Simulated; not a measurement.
# V2Rh4Sn2, r2SCANh: a self-consistent calculation at fixed positions

Program: an electronic-structure code (development build), plane waves with its own PAW datasets. The cell is strained, with displaced atoms. It was generated, and needn't be a real material.

## Input

Lengths are in Å, energies in eV and positions fractional. Keys for the starting density, mixing and convergence are left out.

```yaml
crystal:
  lattice:
    - [-3.17613, 0.003725, 3.195612]
    - [3.184352, 0.005522, 3.203833]
    - [0.001797, 6.370424, 0.009247]
  atoms:
    - { symbol: V, position: [0.976976, 0.023255, 0.49899] }
    - { symbol: V, position: [0.458538, 0.484407, 0.020375] }
    - { symbol: Rh, position: [0.004808, 0.490943, 0.238792] }
    - { symbol: Rh, position: [0.498208, 0.018947, 0.733891] }
    - { symbol: Rh, position: [0.995879, 0.494668, 0.754359] }
    - { symbol: Rh, position: [0.517444, 0.954897, 0.26335] }
    - { symbol: Sn, position: [0.997415, 0.00287, 0.002248] }
    - { symbol: Sn, position: [0.478787, 0.463868, 0.487145] }
kpoints:
  mp_grid: { grid: [3, 3, 2], shift: [0, 0, 0] }
magnetization:
  spin_polarized: false
scf:
  occupations: { method: fermi_dirac }
hamiltonian:
  pseudopotentials: { kind: paw }
  xc: r2scanh
basis:
  ecutwfc: 500
```

## Result

The hybrid ran on the mesh above. Its free energy and density were then corrected to a 4×4×3 mesh, by adding the change that an r2SCAN run showed between the two meshes.

- Free energy: -43570.0078 eV per cell, -5446.2510 eV per atom (its zero depends on the PAW datasets)
- Valence electrons: 122
- k-points at the start of the run: 10
- Spin: not polarised

Electrons near each atom are the smooth valence density's integral over a sphere (radii in Å: V 1.40, Rh 1.40, Sn 1.40). The spheres may overlap, only waves up to 11 Å⁻¹ are summed, and the values aren't ionic charges.

| Atom | Electrons |
|---|---|
| V 1 | 12.02 |
| V 2 | 12.02 |
| Rh 3 | 16.46 |
| Rh 4 | 16.34 |
| Rh 5 | 16.31 |
| Rh 6 | 16.43 |
| Sn 7 | 12.41 |
| Sn 8 | 12.50 |

Long-wave Fourier components of the smooth valence density, as its integral over the cell times exp(-iG·r), in electrons:

| h k l | d, Å | Re | Im |
|---|---|---|---|
| 0 0 1 | 6.370 | -1.39 | -2.69 |
| 0 1 0 | 4.517 | -0.41 | -4.19 |
| 1 0 0 | 4.505 | 0.40 | -1.14 |
| 0 1 1 | 3.689 | 1.02 | 4.33 |
| 1 0 1 | 3.681 | 4.49 | -0.77 |
| 0 1 -1 | 3.680 | -7.73 | 0.12 |
| 1 0 -1 | 3.676 | 3.69 | -4.20 |
| 1 1 0 | 3.200 | -11.7 | 4.39 |
| 0 0 2 | 3.185 | -10.7 | -2.33 |
| 1 -1 0 | 3.180 | -10.4 | 7.38 |
| 1 1 1 | 2.863 | -1.15 | -1.76 |
| 1 1 -1 | 2.856 | 2.82 | 1.84 |
| 1 -1 -1 | 2.846 | -5.21 | 2.39 |
| 1 -1 1 | 2.845 | 7.30 | -2.69 |

This state isn't known to be the ground state.
